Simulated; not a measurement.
# PdSc, r2SCAN: a self-consistent calculation at fixed positions

Program: an electronic-structure code (development build), plane waves with its own PAW datasets. The cell is a known structure type with other elements put in, at an estimated volume. It was generated, and needn't be a real material.

## Input

Lengths are in Å, energies in eV and positions fractional. Keys for the starting density, mixing and convergence are left out.

```yaml
crystal:
  lattice:
    - [3.239782, 0.0, 0.0]
    - [0.0, 3.239782, 0.0]
    - [0.0, 0.0, 3.239782]
  atoms:
    - { symbol: Pd, position: [0.0, 0.0, 0.0] }
    - { symbol: Sc, position: [0.5, 0.5, 0.5] }
kpoints:
  mp_grid: { grid: [6, 6, 6], shift: [0.0, 0.0, 0.0] }
magnetization:
  spin_polarized: false
scf:
  occupations: { method: fermi_dirac }
  lower_state_search: "off"
hamiltonian:
  pseudopotentials: { kind: paw }
  xc: r2scan
basis:
  ecutwfc: 500
```

## Result

- Free energy: -9128.2276 eV per cell, -4564.1138 eV per atom (its zero depends on the PAW datasets)
- Energy extrapolated to zero smearing: -9128.2164 eV per cell
- Valence electrons: 29
- k-points at the start of the run: 20
- Spin: not polarised

Electrons near each atom are the smooth valence density's integral over a sphere (radii in Å: Pd 1.40, Sc 1.40). The spheres may overlap, only waves up to 11 Å⁻¹ are summed, and the values aren't ionic charges.

| Atom | Electrons |
|---|---|
| Pd 1 | 17.46 |
| Sc 2 | 9.61 |

Long-wave Fourier components of the smooth valence density, as its integral over the cell times exp(-iG·r), in electrons:

| h k l | d, Å | Re | Im |
|---|---|---|---|
| 0 0 1 | 3.240 | 5.70 | 0.00 |
| 0 1 0 | 3.240 | 5.70 | 0.00 |
| 1 0 0 | 3.240 | 5.70 | 0.00 |
| 0 1 1 | 2.291 | 13.7 | 0.00 |
| 0 1 -1 | 2.291 | 13.7 | 0.00 |
| 1 0 1 | 2.291 | 13.7 | 0.00 |
| 1 0 -1 | 2.291 | 13.7 | 0.00 |
| 1 1 0 | 2.291 | 13.7 | 0.00 |
| 1 -1 0 | 2.291 | 13.7 | 0.00 |
| 1 1 1 | 1.871 | 2.83 | 0.00 |
| 1 1 -1 | 1.871 | 2.83 | 0.00 |
| 1 -1 1 | 1.871 | 2.83 | 0.00 |
| 1 -1 -1 | 1.871 | 2.83 | 0.00 |
| 0 0 2 | 1.620 | 7.84 | 0.00 |

This state isn't known to be the ground state.
